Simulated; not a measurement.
# Br6Cs2U, revPBE: a self-consistent calculation at fixed positions

Program: an electronic-structure code (development build), plane waves with its own PAW datasets. The cell matches entry 1530946 of the Crystallography Open Database, at 1.025 times its volume per atom.

## Input

Lengths are in Å, energies in eV and positions fractional. Keys for the starting density, mixing and convergence are left out.

```yaml
crystal:
  lattice:
    - [0.0, 5.581439, 5.581439]
    - [5.581439, 0.0, 5.581439]
    - [5.581439, 5.581439, 0.0]
  atoms:
    - { symbol: Br, position: [0.75, 0.25, 0.25] }
    - { symbol: Br, position: [0.25, 0.75, 0.25] }
    - { symbol: Br, position: [0.25, 0.75, 0.75] }
    - { symbol: Br, position: [0.75, 0.25, 0.75] }
    - { symbol: Br, position: [0.25, 0.25, 0.75] }
    - { symbol: Br, position: [0.75, 0.75, 0.25] }
    - { symbol: Cs, position: [0.25, 0.25, 0.25] }
    - { symbol: Cs, position: [0.75, 0.75, 0.75] }
    - { symbol: U, position: [0.0, 0.0, 0.0] }
kpoints:
  mp_grid: { grid: [3, 3, 3], shift: [0.0, 0.0, 0.0] }
magnetization:
  spin_polarized: false
scf:
  occupations: { method: fermi_dirac }
  lower_state_search: "off"
hamiltonian:
  pseudopotentials: { kind: paw }
  xc: revpbe
basis:
  ecutwfc: 420
```

## Result

- Free energy: -42199.6689 eV per cell, -4688.8521 eV per atom (its zero depends on the PAW datasets)
- Energy extrapolated to zero smearing: -42199.4176 eV per cell
- Valence electrons: 74
- k-points at the start of the run: 4
- Spin: not polarised

Electrons near each atom are the smooth valence density's integral over a sphere (radii in Å: Br 1.40, Cs 1.40, U 1.40). The spheres may overlap, only waves up to 11 Å⁻¹ are summed, and the values aren't ionic charges.

| Atom | Electrons |
|---|---|
| Br 1 | 6.11 |
| Br 2 | 6.11 |
| Br 3 | 6.11 |
| Br 4 | 6.11 |
| Br 5 | 6.11 |
| Br 6 | 6.11 |
| Cs 7 | 6.69 |
| Cs 8 | 6.69 |
| U 9 | 10.85 |

Long-wave Fourier components of the smooth valence density, as the integral over the cell of the density times exp(-iG·r), in electrons:

| h k l | d, Å | Re | Im |
|---|---|---|---|
| 0 0 1 | 6.445 | 11.0 | 0.00 |
| 0 1 0 | 6.445 | 11.0 | 0.00 |
| 1 0 0 | 6.445 | 11.0 | 0.00 |
| 1 1 1 | 6.445 | 11.0 | 0.00 |
| 0 1 1 | 5.581 | 8.75 | 0.00 |
| 1 0 1 | 5.581 | 8.75 | 0.00 |
| 1 1 0 | 5.581 | 8.75 | 0.00 |
| 0 1 -1 | 3.947 | 8.42 | 0.00 |
| 1 0 -1 | 3.947 | 8.42 | 0.00 |
| 1 1 2 | 3.947 | 8.42 | 0.00 |
| 1 2 1 | 3.947 | 8.42 | 0.00 |
| 1 -1 0 | 3.947 | 8.42 | 0.00 |
| 2 1 1 | 3.947 | 8.42 | 0.00 |
| 0 1 2 | 3.366 | 6.45 | 0.00 |

This state isn't known to be the ground state.
